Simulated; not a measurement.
# SrCl2, PBE: a self-consistent calculation at fixed positions

Program: an electronic-structure code (development build), plane waves with its own PAW datasets. The cell matches entry 1010899 of the Crystallography Open Database, at 1.006 times its volume per atom.

## Input

Lengths are in Å, energies in eV and positions fractional. Keys for the starting density, mixing and convergence are left out.

```yaml
crystal:
  lattice:
    - [0.0, 3.506682, 3.506682]
    - [3.506682, 0.0, 3.506682]
    - [3.506682, 3.506682, 0.0]
  atoms:
    - { symbol: Sr, position: [0.0, 0.0, 0.0] }
    - { symbol: Cl, position: [0.25, 0.25, 0.25] }
    - { symbol: Cl, position: [0.75, 0.75, 0.75] }
kpoints:
  mp_grid: { grid: [5, 5, 5], shift: [0.0, 0.0, 0.0] }
magnetization:
  spin_polarized: false
scf:
  occupations: { method: fermi_dirac }
  lower_state_search: "off"
hamiltonian:
  pseudopotentials: { kind: paw }
  xc: pbe
basis:
  ecutwfc: 420
```

## Result

- Free energy: -5710.7307 eV per cell, -1903.5769 eV per atom (its zero depends on the PAW datasets)
- Energy extrapolated to zero smearing: -5710.7307 eV per cell
- Valence electrons: 24
- k-points at the start of the run: 10
- Spin: not polarised

Electrons near each atom are the smooth valence density's integral over a sphere (radii in Å: Sr 1.40, Cl 1.28). The spheres may overlap, only waves up to 11 Å⁻¹ are summed, and the values aren't ionic charges.

| Atom | Electrons |
|---|---|
| Sr 1 | 7.96 |
| Cl 2 | 6.26 |
| Cl 3 | 6.26 |

Long-wave Fourier components of the smooth valence density, as its integral over the cell times exp(-iG·r), in electrons:

| h k l | d, Å | Re | Im |
|---|---|---|---|
| 0 1 0 | 4.049 | 6.13 | 0.00 |
| 1 0 0 | 4.049 | 6.13 | 0.00 |
| 1 1 1 | 4.049 | 6.13 | 0.00 |
| 0 0 1 | 4.049 | 6.13 | 0.00 |
| 0 1 1 | 3.507 | -3.21 | 0.00 |
| 1 0 1 | 3.507 | -3.21 | 0.00 |
| 1 1 0 | 3.507 | -3.21 | 0.00 |
| 0 1 -1 | 2.480 | 8.65 | 0.00 |
| 1 0 -1 | 2.480 | 8.65 | 0.00 |
| 1 1 2 | 2.480 | 8.65 | 0.00 |
| 1 2 1 | 2.480 | 8.65 | 0.00 |
| 1 -1 0 | 2.480 | 8.65 | 0.00 |
| 2 1 1 | 2.480 | 8.65 | 0.00 |
| 0 1 2 | 2.115 | 2.64 | 0.00 |

This state isn't known to be the ground state.
